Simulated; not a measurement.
# CrF3K, r2SCAN: a self-consistent calculation at fixed positions

Program: an electronic-structure code (development build), plane waves with its own PAW datasets. The cell is a known structure type with other elements put in, at an estimated volume. It was generated, and needn't be a real material.

## Input

Lengths are in Å, energies in eV and positions fractional. Keys for the starting density, mixing and convergence are left out.

```yaml
crystal:
  lattice:
    - [4.34027198, 0.0, 0.0]
    - [0.0, 4.34027198, 0.0]
    - [0.0, 0.0, 4.34027198]
  atoms:
    - { symbol: Cr, position: [0.0, 0.0, 0.0], spin: 4.0 }
    - { symbol: F, position: [0.5, 0.0, 0.0] }
    - { symbol: F, position: [0.0, 0.5, 0.0] }
    - { symbol: F, position: [0.0, 0.0, 0.5] }
    - { symbol: K, position: [0.5, 0.5, 0.5] }
kpoints:
  mp_grid: { grid: [4, 4, 4], shift: [0.0, 0.0, 0.0] }
magnetization:
  spin_polarized: true
scf:
  occupations: { method: fermi_dirac }
hamiltonian:
  pseudopotentials: { kind: paw }
  xc: r2scan
basis:
  ecutwfc: 500
```

## Result

- Free energy: -7359.7407 eV per cell, -1471.9481 eV per atom (its zero depends on the PAW datasets)
- Energy extrapolated to zero smearing: -7359.7139 eV per cell
- Valence electrons: 44
- k-points at the start of the run: 10
- Spin: collinear
- Total spin moment of the cell: about 4.0 μB

Electrons near each atom are the smooth valence density's integral over a sphere (radii in Å: Cr 1.40, F 0.96, K 1.40). The spheres may overlap, only waves up to 11 Å⁻¹ are summed, and the values aren't ionic charges. The spin moments are the program's own, from other spheres that don't overlap.

| Atom | Electrons | Spin moment, μB |
|---|---|---|
| Cr 1 | 12.94 | 3.36 |
| F 2 | 6.72 | 0.01 |
| F 3 | 6.72 | 0.01 |
| F 4 | 6.72 | 0.01 |
| K 5 | 7.79 | 0.00 |

Long-wave Fourier components of the smooth valence density, as its integral over the cell times exp(-iG·r), in electrons:

| h k l | d, Å | Re | Im |
|---|---|---|---|
| 0 0 1 | 4.340 | 11.0 | 0.00 |
| 0 1 0 | 4.340 | 11.0 | 0.00 |
| 1 0 0 | 4.340 | 11.0 | 0.00 |
| 0 1 1 | 3.069 | 9.01 | 0.00 |
| 0 1 -1 | 3.069 | 9.01 | 0.00 |
| 1 0 1 | 3.069 | 9.01 | 0.00 |
| 1 0 -1 | 3.069 | 9.01 | 0.00 |
| 1 1 0 | 3.069 | 9.01 | 0.00 |
| 1 -1 0 | 3.069 | 9.01 | 0.00 |
| 1 1 1 | 2.506 | -10.7 | 0.00 |
| 1 1 -1 | 2.506 | -10.7 | 0.00 |
| 1 -1 1 | 2.506 | -10.7 | 0.00 |
| 1 -1 -1 | 2.506 | -10.7 | 0.00 |
| 0 0 2 | 2.170 | 23.8 | 0.00 |

This state isn't known to be the ground state.
